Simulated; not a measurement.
# O6NbLaBa2, PBEsol: a self-consistent calculation at fixed positions

Program: an electronic-structure code (development build), plane waves with its own PAW datasets. The cell is strained, with displaced atoms. It was generated, and needn't be a real material.

## Input

Lengths are in Å, energies in eV and positions fractional. Keys for the starting density, mixing and convergence are left out.

```yaml
crystal:
  lattice:
    - [3.069038, 3.054902, 4.331082]
    - [3.071079, -3.075886, 4.344493]
    - [3.120588, 3.073828, -4.343699]
  atoms:
    - { symbol: O, position: [0.298024, 0.575285, 0.300163] }
    - { symbol: O, position: [0.713259, 0.432809, 0.705127] }
    - { symbol: Nb, position: [0.501742, 0.500125, 0.010306] }
    - { symbol: La, position: [0.99316, 0.510872, 0.505776] }
    - { symbol: Ba, position: [0.755457, 0.990088, 0.244757] }
    - { symbol: Ba, position: [0.252549, 0.009194, 0.755078] }
    - { symbol: O, position: [0.269925, 0.968766, 0.192211] }
    - { symbol: O, position: [0.222509, 0.542653, 0.811884] }
    - { symbol: O, position: [0.72232, 0.050772, 0.817704] }
    - { symbol: O, position: [0.77122, 0.460547, 0.183201] }
kpoints:
  mp_grid: { grid: [4, 4, 4], shift: [0.0, 0.0, 0.5] }
magnetization:
  spin_polarized: false
scf:
  occupations: { method: fermi_dirac }
  lower_state_search: "off"
hamiltonian:
  pseudopotentials: { kind: paw }
  xc: pbesol
basis:
  ecutwfc: 420
```

## Result

- Free energy: -25761.7022 eV per cell, -2576.1702 eV per atom (its zero depends on the PAW datasets)
- Energy extrapolated to zero smearing: -25761.7022 eV per cell
- Valence electrons: 80
- k-points at the start of the run: 32
- Spin: not polarised

Electrons near each atom are the smooth valence density's integral over a sphere (radii in Å: O 0.95, Nb 1.40, La 1.40, Ba 1.40). The spheres may overlap, only waves up to 11 Å⁻¹ are summed, and the values aren't ionic charges.

| Atom | Electrons |
|---|---|
| O 1 | 5.72 |
| O 2 | 5.65 |
| Nb 3 | 12.11 |
| La 4 | 8.35 |
| Ba 5 | 7.35 |
| Ba 6 | 7.35 |
| O 7 | 5.64 |
| O 8 | 5.64 |
| O 9 | 5.69 |
| O 10 | 5.69 |

Long-wave Fourier components of the smooth valence density, as its integral over the cell times exp(-iG·r), in electrons:

| h k l | d, Å | Re | Im |
|---|---|---|---|
| 0 0 1 | 5.053 | 8.24 | -0.33 |
| 1 1 0 | 5.026 | 11.5 | -0.43 |
| 0 1 -1 | 5.017 | -4.50 | -0.75 |
| 1 0 0 | 4.996 | -5.18 | 0.49 |
| 0 1 0 | 4.358 | -13.8 | 0.18 |
| 1 0 1 | 4.355 | -13.2 | 1.26 |
| 1 1 -1 | 4.337 | 14.9 | 1.13 |
| 1 1 1 | 3.096 | 6.93 | -0.98 |
| 0 1 -2 | 3.084 | -9.18 | -1.17 |
| 1 0 -1 | 3.076 | -8.89 | -0.30 |
| 1 2 -1 | 3.073 | -12.2 | -0.86 |
| 1 -1 1 | 3.065 | 8.80 | -1.56 |
| 2 1 0 | 3.062 | -13.0 | 0.32 |
| 1 0 2 | 2.638 | 4.26 | 0.73 |

This state isn't known to be the ground state.
